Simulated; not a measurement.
# Re4B4, PBE with spin-orbit coupling: a self-consistent calculation at fixed positions

Program: an electronic-structure code (development build), plane waves with its own PAW datasets. The cell is a known structure type with other elements put in, at an estimated volume. It was generated, and needn't be a real material.

## Input

Lengths are in Å, energies in eV and positions fractional. Keys for the starting density, mixing and convergence are left out.

```yaml
crystal:
  lattice:
    - [4.196438, 0.0, 0.0]
    - [0.0, 4.196438, 0.0]
    - [0.0, 0.0, 4.196438]
  atoms:
    - { symbol: Re, position: [0.14, 0.14, 0.14] }
    - { symbol: Re, position: [0.36, 0.86, 0.64] }
    - { symbol: Re, position: [0.64, 0.36, 0.86] }
    - { symbol: Re, position: [0.86, 0.64, 0.36] }
    - { symbol: B, position: [0.84, 0.84, 0.84] }
    - { symbol: B, position: [0.66, 0.16, 0.34] }
    - { symbol: B, position: [0.34, 0.66, 0.16] }
    - { symbol: B, position: [0.16, 0.34, 0.66] }
kpoints:
  mp_grid: { grid: [4, 4, 4], shift: [0.5, 0.5, 0.5] }
magnetization:
  noncollinear: true
  spin_orbit: true
scf:
  occupations: { method: cold, width: 0.0662 }
hamiltonian:
  pseudopotentials: { kind: paw_fr }
  xc: pbe
basis:
  ecutwfc: 420
```

## Result

- Free energy: -44200.4811 eV per cell, -5525.0601 eV per atom (its zero depends on the PAW datasets)
- Energy extrapolated to zero smearing: -44200.4795 eV per cell
- Valence electrons: 72
- k-points at the start of the run: 4
- Spin: spinor wavefunctions, with every site's spin moment under 0.01 μB

Electrons near each atom are the smooth valence density's integral over a sphere (radii in Å: Re 1.40, B 1.15). The spheres may overlap, only waves up to 11 Å⁻¹ are summed, and the values aren't ionic charges.

| Atom | Electrons |
|---|---|
| Re 1 | 14.76 |
| Re 2 | 14.76 |
| Re 3 | 14.76 |
| Re 4 | 14.76 |
| B 5 | 3.43 |
| B 6 | 3.43 |
| B 7 | 3.43 |
| B 8 | 3.43 |

Long-wave Fourier components of the smooth valence density, as its integral over the cell times exp(-iG·r), in electrons:

| h k l | d, Å | Re | Im |
|---|---|---|---|
| 0 1 1 | 2.967 | 0.00 | -13.5 |
| 0 1 -1 | 2.967 | 0.00 | -13.5 |
| 1 0 1 | 2.967 | 0.00 | -13.5 |
| 1 0 -1 | 2.967 | 0.00 | 13.5 |
| 1 1 0 | 2.967 | 0.00 | -13.5 |
| 1 -1 0 | 2.967 | 0.00 | -13.5 |
| 1 1 1 | 2.423 | 7.12 | 9.21 |
| 1 1 -1 | 2.423 | 7.12 | -9.21 |
| 1 -1 1 | 2.423 | 7.12 | -9.21 |
| 1 -1 -1 | 2.423 | 7.12 | 9.21 |
| 0 0 2 | 2.098 | -4.70 | 0.00 |
| 0 2 0 | 2.098 | -4.70 | 0.00 |
| 2 0 0 | 2.098 | -4.70 | 0.00 |
| 0 1 2 | 1.877 | 0.00 | -9.17 |

This state isn't known to be the ground state.
